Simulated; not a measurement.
# Bi2Sb2O8, PBE: a self-consistent calculation at fixed positions

Program: an electronic-structure code (development build), plane waves with its own PAW datasets. The cell is strained, with displaced atoms. It was generated, and needn't be a real material.

## Input

Lengths are in Å, energies in eV and positions fractional. Keys for the starting density, mixing and convergence are left out.

```yaml
crystal:
  lattice:
    - [-0.00716, 4.87489, -0.04598]
    - [5.424345, -0.008001, 0.070591]
    - [-1.657311, 2.494456, -5.872091]
  atoms:
    - { symbol: Bi, position: [0.759854, 0.740057, 0.501515] }
    - { symbol: Bi, position: [0.272628, 0.267719, 0.490503] }
    - { symbol: Sb, position: [0.960651, 0.006649, 0.033353] }
    - { symbol: Sb, position: [0.494139, 0.517379, 0.004759] }
    - { symbol: O, position: [0.044875, 0.972712, 0.672136] }
    - { symbol: O, position: [0.177027, 0.567105, 0.335383] }
    - { symbol: O, position: [0.978873, 0.015469, 0.303545] }
    - { symbol: O, position: [0.774726, 0.462992, 0.703841] }
    - { symbol: O, position: [0.346226, 0.149622, 0.868279] }
    - { symbol: O, position: [0.700486, 0.3033, 0.121101] }
    - { symbol: O, position: [0.632212, 0.800658, 0.107185] }
    - { symbol: O, position: [0.259723, 0.67501, 0.874057] }
kpoints:
  mp_grid: { grid: [4, 4, 3], shift: [0.5, 0.5, 0.0] }
magnetization:
  spin_polarized: false
scf:
  occupations: { method: fermi_dirac }
  lower_state_search: "off"
hamiltonian:
  pseudopotentials: { kind: paw }
  xc: pbe
basis:
  ecutwfc: 420
```

## Result

- Free energy: -42294.2469 eV per cell, -3524.5206 eV per atom (its zero depends on the PAW datasets)
- Energy extrapolated to zero smearing: -42294.2469 eV per cell
- Valence electrons: 108
- k-points at the start of the run: 24
- Spin: not polarised

Electrons near each atom are the smooth valence density's integral over a sphere (radii in Å: Bi 1.40, Sb 1.40, O 0.95). The spheres may overlap, only waves up to 11 Å⁻¹ are summed, and the values aren't ionic charges.

| Atom | Electrons |
|---|---|
| Bi 1 | 12.87 |
| Bi 2 | 12.56 |
| Sb 3 | 14.19 |
| Sb 4 | 14.30 |
| O 5 | 5.63 |
| O 6 | 5.79 |
| O 7 | 5.83 |
| O 8 | 5.79 |
| O 9 | 5.64 |
| O 10 | 5.84 |
| O 11 | 5.96 |
| O 12 | 5.72 |

Long-wave Fourier components of the smooth valence density, as the integral over the cell of the density times exp(-iG·r), in electrons:

| h k l | d, Å | Re | Im |
|---|---|---|---|
| 0 0 1 | 5.826 | 7.61 | -2.44 |
| 0 1 0 | 5.200 | -0.71 | 2.77 |
| 0 1 -1 | 4.581 | 1.44 | 2.67 |
| 1 0 1 | 4.527 | -5.92 | 0.90 |
| 1 0 0 | 4.467 | 3.74 | 1.39 |
| 1 -1 1 | 3.614 | 9.64 | 3.24 |
| 1 1 0 | 3.592 | 11.5 | 2.87 |
| 0 1 1 | 3.426 | 2.06 | -1.74 |
| 1 1 1 | 3.245 | 37.8 | -4.61 |
| 1 -1 0 | 3.216 | 33.9 | -0.41 |
| 1 0 2 | 3.066 | 12.7 | 0.49 |
| 1 0 -1 | 3.010 | -14.6 | 4.94 |
| 1 -1 2 | 2.944 | 25.9 | -0.98 |
| 0 1 -2 | 2.921 | -1.55 | 6.10 |

This state isn't known to be the ground state.
